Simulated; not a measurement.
# Ta2P6Fe2, PBEsol with spin-orbit coupling: a self-consistent calculation at fixed positions

Program: an electronic-structure code (development build), plane waves with its own PAW datasets. The cell is a known structure type with other elements put in, then strained and with its atoms displaced. It was generated, and needn't be a real material.

## Input

Lengths are in Å, energies in eV and positions fractional. Keys for the starting density, mixing and convergence are left out.

```yaml
crystal:
  lattice:
    - [6.580145, -0.067381, 0.034134]
    - [-0.032976, 3.160375, -0.051959]
    - [-2.862391, -0.10518, 8.319982]
  atoms:
    - { symbol: Ta, position: [0.329872, 0.331509, 0.298996] }
    - { symbol: Ta, position: [0.66452, 0.838057, 0.695252] }
    - { symbol: P, position: [0.941956, 0.351183, 0.194176] }
    - { symbol: P, position: [0.057778, 0.851798, 0.817124] }
    - { symbol: P, position: [0.484553, 0.855409, 0.149961] }
    - { symbol: P, position: [0.516963, 0.368224, 0.847333] }
    - { symbol: P, position: [0.723155, 0.364948, 0.496459] }
    - { symbol: P, position: [0.274716, 0.856888, 0.504462] }
    - { symbol: Fe, position: [0.119473, 0.878133, 0.086133] }
    - { symbol: Fe, position: [0.882051, 0.380616, 0.907991] }
kpoints:
  mp_grid: { grid: [3, 6, 2], shift: [0.0, 0.0, 0.5] }
magnetization:
  noncollinear: true
  spin_orbit: true
scf:
  occupations: { method: fermi_dirac }
hamiltonian:
  pseudopotentials: { kind: paw_fr }
  xc: pbesol
basis:
  ecutwfc: 420
```

## Result

- Free energy: -32995.1285 eV per cell, -3299.5129 eV per atom (its zero depends on the PAW datasets)
- Energy extrapolated to zero smearing: -32994.9724 eV per cell
- Valence electrons: 88
- k-points at the start of the run: 18
- Spin: spinor wavefunctions, with every site's spin moment under 0.01 μB

Electrons near each atom are the smooth valence density's integral over a sphere (radii in Å: Ta 1.40, P 1.39, Fe 1.40). The spheres may overlap, only waves up to 11 Å⁻¹ are summed, and the values aren't ionic charges.

| Atom | Electrons |
|---|---|
| Ta 1 | 11.69 |
| Ta 2 | 11.70 |
| P 3 | 4.57 |
| P 4 | 4.75 |
| P 5 | 4.54 |
| P 6 | 4.55 |
| P 7 | 4.49 |
| P 8 | 4.45 |
| Fe 9 | 16.53 |
| Fe 10 | 16.53 |

Long-wave Fourier components of the smooth valence density, as its integral over the cell times exp(-iG·r), in electrons:

| h k l | d, Å | Re | Im |
|---|---|---|---|
| 0 0 1 | 8.331 | 17.9 | 0.30 |
| 1 0 0 | 6.231 | 8.95 | -0.26 |
| 1 0 -1 | 5.998 | 47.1 | -0.61 |
| 1 0 1 | 4.363 | -3.96 | -0.49 |
| 0 0 2 | 4.166 | -2.82 | 0.14 |
| 1 0 -2 | 4.129 | 18.9 | -1.43 |
| 2 0 -1 | 3.284 | 9.12 | -0.60 |
| 0 1 0 | 3.159 | -0.06 | 0.15 |
| 2 0 0 | 3.116 | -2.28 | -0.38 |
| 1 0 2 | 3.041 | 4.14 | 0.59 |
| 2 0 -2 | 2.999 | 24.9 | -1.28 |
| 0 1 -1 | 2.986 | 2.83 | 2.66 |
| 0 1 1 | 2.922 | -2.69 | -2.30 |
| 1 0 -3 | 2.907 | 3.09 | -0.75 |

This state isn't known to be the ground state.
